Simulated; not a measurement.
# O2Eu2Cl2, r2SCANh: a self-consistent calculation at fixed positions

Program: an electronic-structure code (development build), plane waves with its own PAW datasets. The cell matches entry 1542170 of the Crystallography Open Database, at 0.996 times its volume per atom.

## Input

Lengths are in Å, energies in eV and positions fractional. Keys for the starting density, mixing and convergence are left out.

```yaml
crystal:
  lattice:
    - [3.959155, 0.0, 0.0]
    - [0.0, 3.959155, 0.0]
    - [0.0, 0.0, 6.685804]
  atoms:
    - { symbol: O, position: [0.0, 0.0, 0.0] }
    - { symbol: O, position: [0.5, 0.5, 0.0] }
    - { symbol: Eu, position: [0.0, 0.5, 0.17] }
    - { symbol: Eu, position: [0.5, 0.0, 0.83] }
    - { symbol: Cl, position: [0.0, 0.5, 0.63] }
    - { symbol: Cl, position: [0.5, 0.0, 0.37] }
kpoints:
  mp_grid: { grid: [3, 3, 2], shift: [0, 0, 0] }
magnetization:
  spin_polarized: false
scf:
  occupations: { method: fermi_dirac }
hamiltonian:
  pseudopotentials: { kind: paw }
  xc: r2scanh
basis:
  ecutwfc: 500
```

## Result

The hybrid ran on the mesh above. Its free energy and density were then corrected to a 5×5×3 mesh, by adding the change that an r2SCAN run showed between the two meshes.

- Free energy: -20861.4811 eV per cell, -3476.9135 eV per atom (its zero depends on the PAW datasets)
- Valence electrons: 60
- Spin: not polarised

Electrons near each atom are the smooth valence density's integral over a sphere (radii in Å: O 0.95, Eu 1.40, Cl 1.28). The spheres may overlap, only waves up to 11 Å⁻¹ are summed, and the values aren't ionic charges.

| Atom | Electrons |
|---|---|
| O 1 | 5.79 |
| O 2 | 5.79 |
| Eu 3 | 14.69 |
| Eu 4 | 14.69 |
| Cl 5 | 6.28 |
| Cl 6 | 6.28 |

Long-wave Fourier components of the smooth valence density, as its integral over the cell times exp(-iG·r), in electrons:

| h k l | d, Å | Re | Im |
|---|---|---|---|
| 0 0 1 | 6.686 | 17.3 | 0.00 |
| 0 1 1 | 3.407 | 0.00 | 12.4 |
| 0 1 -1 | 3.407 | 0.00 | -12.4 |
| 1 0 1 | 3.407 | 0.00 | -12.4 |
| 1 0 -1 | 3.407 | 0.00 | 12.4 |
| 0 0 2 | 3.343 | -1.83 | 0.00 |
| 1 1 0 | 2.800 | -15.5 | -0.01 |
| 1 -1 0 | 2.800 | -15.5 | 0.01 |
| 1 1 1 | 2.582 | 4.10 | -0.01 |
| 1 1 -1 | 2.582 | 4.10 | -0.01 |
| 1 -1 1 | 2.582 | 4.10 | 0.01 |
| 1 -1 -1 | 2.582 | 4.10 | 0.01 |
| 0 1 2 | 2.554 | -0.01 | 19.1 |
| 0 1 -2 | 2.554 | 0.01 | -19.1 |

This state isn't known to be the ground state.
